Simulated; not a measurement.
# As6Ca2, HSE06: a self-consistent calculation at fixed positions

Program: an electronic-structure code (development build), plane waves with its own PAW datasets. The cell is a known structure type with other elements put in, at an estimated volume. It was generated, and needn't be a real material.

## Input

Lengths are in Å, energies in eV and positions fractional. Keys for the starting density, mixing and convergence are left out.

```yaml
crystal:
  lattice:
    - [4.656236, 3.688949, 0.0]
    - [4.656236, -3.688949, 0.0]
    - [2.292261, 0.0, -5.28444]
  atoms:
    - { symbol: As, position: [0.0105, 0.0105, 0.6906] }
    - { symbol: As, position: [0.9895, 0.9895, 0.3094] }
    - { symbol: Ca, position: [0.3382, 0.3382, 0.8523] }
    - { symbol: Ca, position: [0.6618, 0.6618, 0.1477] }
    - { symbol: As, position: [0.3964, 0.8844, 0.6795] }
    - { symbol: As, position: [0.1156, 0.6036, 0.3205] }
    - { symbol: As, position: [0.6036, 0.1156, 0.3205] }
    - { symbol: As, position: [0.8844, 0.3964, 0.6795] }
kpoints:
  mp_grid: { grid: [2, 2, 2], shift: [0, 0, 0] }
magnetization:
  spin_polarized: false
scf:
  occupations: { method: fermi_dirac }
hamiltonian:
  pseudopotentials: { kind: paw }
  xc: hse06
basis:
  ecutwfc: 420
```

## Result

The hybrid ran on the mesh above. Its free energy and density were then corrected to a 3×3×4 mesh, by adding the change that a PBE run showed between the two meshes.

- Free energy: -32781.9572 eV per cell, -4097.7446 eV per atom (its zero depends on the PAW datasets)
- Valence electrons: 110
- k-points at the start of the run: 6
- Spin: not polarised

Electrons near each atom are the smooth valence density's integral over a sphere (radii in Å: As 1.40, Ca 1.40). The spheres may overlap, only waves up to 11 Å⁻¹ are summed, and the values aren't ionic charges.

| Atom | Electrons |
|---|---|
| As 1 | 14.57 |
| As 2 | 14.57 |
| Ca 3 | 8.34 |
| Ca 4 | 8.34 |
| As 5 | 14.43 |
| As 6 | 14.43 |
| As 7 | 14.43 |
| As 8 | 14.43 |

Long-wave Fourier components of the smooth valence density, as the integral over the cell of the density times exp(-iG·r), in electrons:

| h k l | d, Å | Re | Im |
|---|---|---|---|
| 1 0 0 | 5.584 | 16.5 | 0.00 |
| 0 1 0 | 5.584 | 16.5 | 0.00 |
| 0 0 1 | 5.284 | -22.2 | 0.00 |
| 0 1 1 | 4.461 | -2.79 | 0.00 |
| 1 0 1 | 4.461 | -2.79 | 0.00 |
| 1 1 0 | 4.272 | 8.33 | 0.00 |
| 1 1 1 | 4.250 | 27.1 | 0.00 |
| 1 -1 0 | 3.689 | -9.83 | 0.00 |
| 1 0 -1 | 3.420 | -19.7 | 0.00 |
| 0 1 -1 | 3.420 | -19.7 | 0.00 |
| 1 -1 1 | 3.025 | 16.7 | 0.00 |
| 1 -1 -1 | 3.025 | 16.7 | 0.00 |
| 1 2 1 | 2.833 | 2.22 | 0.00 |
| 2 1 1 | 2.833 | 2.22 | 0.00 |

This state isn't known to be the ground state.
